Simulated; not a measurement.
# B3Cl2Y2, PBE: a self-consistent calculation at fixed positions

Program: an electronic-structure code (development build), plane waves with its own PAW datasets. The cell is a known structure type with other elements put in, then strained and with its atoms displaced. It was generated, and needn't be a real material.

## Input

Lengths are in Å, energies in eV and positions fractional. Keys for the starting density, mixing and convergence are left out.

```yaml
crystal:
  lattice:
    - [3.785887, -0.022886, 0.209564]
    - [1.939203, -7.900463, 0.100937]
    - [-0.223473, -0.002028, -4.077241]
  atoms:
    - { symbol: B, position: [0.98644, 0.002153, 0.005137] }
    - { symbol: Cl, position: [0.109328, 0.783472, 0.997271] }
    - { symbol: Cl, position: [0.881414, 0.22731, 0.015027] }
    - { symbol: B, position: [0.214064, 0.557113, 0.985067] }
    - { symbol: B, position: [0.757947, 0.426582, 0.983295] }
    - { symbol: "Y", position: [0.352777, 0.255591, 0.494152] }
    - { symbol: "Y", position: [0.631666, 0.734215, 0.513576] }
kpoints:
  mp_grid: { grid: [5, 3, 5], shift: [0.5, 0.5, 0.5] }
magnetization:
  spin_polarized: false
scf:
  occupations: { method: fermi_dirac }
  lower_state_search: "off"
hamiltonian:
  pseudopotentials: { kind: paw }
  xc: pbe
basis:
  ecutwfc: 420
```

## Result

- Free energy: -10316.1408 eV per cell, -1473.7344 eV per atom (its zero depends on the PAW datasets)
- Energy extrapolated to zero smearing: -10316.0683 eV per cell
- Valence electrons: 45
- k-points at the start of the run: 38
- Spin: not polarised

Electrons near each atom are the smooth valence density's integral over a sphere (radii in Å: B 1.15, Cl 1.28, Y 1.40). The spheres may overlap, only waves up to 11 Å⁻¹ are summed, and the values aren't ionic charges.

| Atom | Electrons |
|---|---|
| B 1 | 3.19 |
| Cl 2 | 6.87 |
| Cl 3 | 7.06 |
| B 4 | 2.81 |
| B 5 | 3.25 |
| Y 6 | 8.88 |
| Y 7 | 8.86 |

Long-wave Fourier components of the smooth valence density, as its integral over the cell times exp(-iG·r), in electrons:

| h k l | d, Å | Re | Im |
|---|---|---|---|
| 0 1 0 | 7.889 | -1.33 | -0.42 |
| 0 0 1 | 4.059 | 1.26 | 0.30 |
| 0 2 0 | 3.944 | -17.1 | -0.08 |
| 1 1 0 | 3.675 | 0.18 | -0.53 |
| 1 0 0 | 3.655 | 0.57 | -0.02 |
| 0 1 1 | 3.612 | -0.32 | -0.67 |
| 0 1 -1 | 3.606 | 2.18 | 0.31 |
| 1 2 0 | 3.081 | 4.07 | 0.79 |
| 1 -1 0 | 3.046 | 4.92 | -0.01 |
| 1 1 -1 | 2.882 | 13.9 | 1.02 |
| 1 0 -1 | 2.873 | 13.0 | 0.99 |
| 0 2 1 | 2.831 | 6.61 | 1.34 |
| 0 2 -1 | 2.826 | 6.68 | 1.06 |
| 0 3 0 | 2.630 | -0.47 | 0.27 |

This state isn't known to be the ground state.
